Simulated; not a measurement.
# BeIr, HSE06: a self-consistent calculation at fixed positions

Program: an electronic-structure code (development build), plane waves with its own PAW datasets. The cell is a known structure type with other elements put in, then strained and with its atoms displaced. It was generated, and needn't be a real material.

## Input

Lengths are in Å, energies in eV and positions fractional. Keys for the starting density, mixing and convergence are left out.

```yaml
crystal:
  lattice:
    - [2.660472, -0.0315, 0.021968]
    - [-0.0315, 2.698191, -0.020494]
    - [0.021968, -0.020494, 2.715468]
  atoms:
    - { symbol: Be, position: [0.002887, 0.984313, 0.00314] }
    - { symbol: Ir, position: [0.493079, 0.546444, 0.52064] }
kpoints:
  mp_grid: { grid: [4, 4, 4], shift: [0, 0, 0] }
magnetization:
  spin_polarized: false
scf:
  occupations: { method: methfessel_paxton, width: 0.0563 }
hamiltonian:
  pseudopotentials: { kind: paw }
  xc: hse06
basis:
  ecutwfc: 420
```

## Result

The hybrid ran on the mesh above. Its free energy and density were then corrected to a 7×7×7 mesh, by adding the change that a PBE run showed between the two meshes.

- Free energy: -12030.8983 eV per cell, -6015.4492 eV per atom (its zero depends on the PAW datasets)
- Valence electrons: 19
- k-points at the start of the run: 36
- Spin: not polarised

Electrons near each atom are the smooth valence density's integral over a sphere (radii in Å: Be 1.31, Ir 1.40). The spheres may overlap, only waves up to 11 Å⁻¹ are summed, and the values aren't ionic charges.

| Atom | Electrons |
|---|---|
| Be 1 | 3.21 |
| Ir 2 | 16.62 |

Long-wave Fourier components of the smooth valence density, as its integral over the cell times exp(-iG·r), in electrons:

| h k l | d, Å | Re | Im |
|---|---|---|---|
| 0 0 1 | 2.715 | -8.40 | 1.17 |
| 0 1 0 | 2.697 | -8.04 | 2.66 |
| 1 0 0 | 2.660 | -8.28 | -0.39 |
| 0 1 -1 | 1.928 | 5.26 | -0.84 |
| 1 -1 0 | 1.916 | 4.95 | 1.69 |
| 1 0 1 | 1.915 | 5.21 | -0.45 |
| 0 1 1 | 1.899 | 4.68 | -2.06 |
| 1 0 -1 | 1.885 | 4.96 | 0.86 |
| 1 1 0 | 1.872 | 4.81 | -1.20 |
| 1 -1 1 | 1.582 | -3.37 | -0.69 |
| 1 -1 -1 | 1.550 | -2.92 | -1.42 |
| 1 1 1 | 1.542 | -2.99 | 1.16 |
| 1 1 -1 | 1.540 | -3.19 | 0.36 |
| 0 0 2 | 1.357 | 1.85 | -0.50 |

This state isn't known to be the ground state.
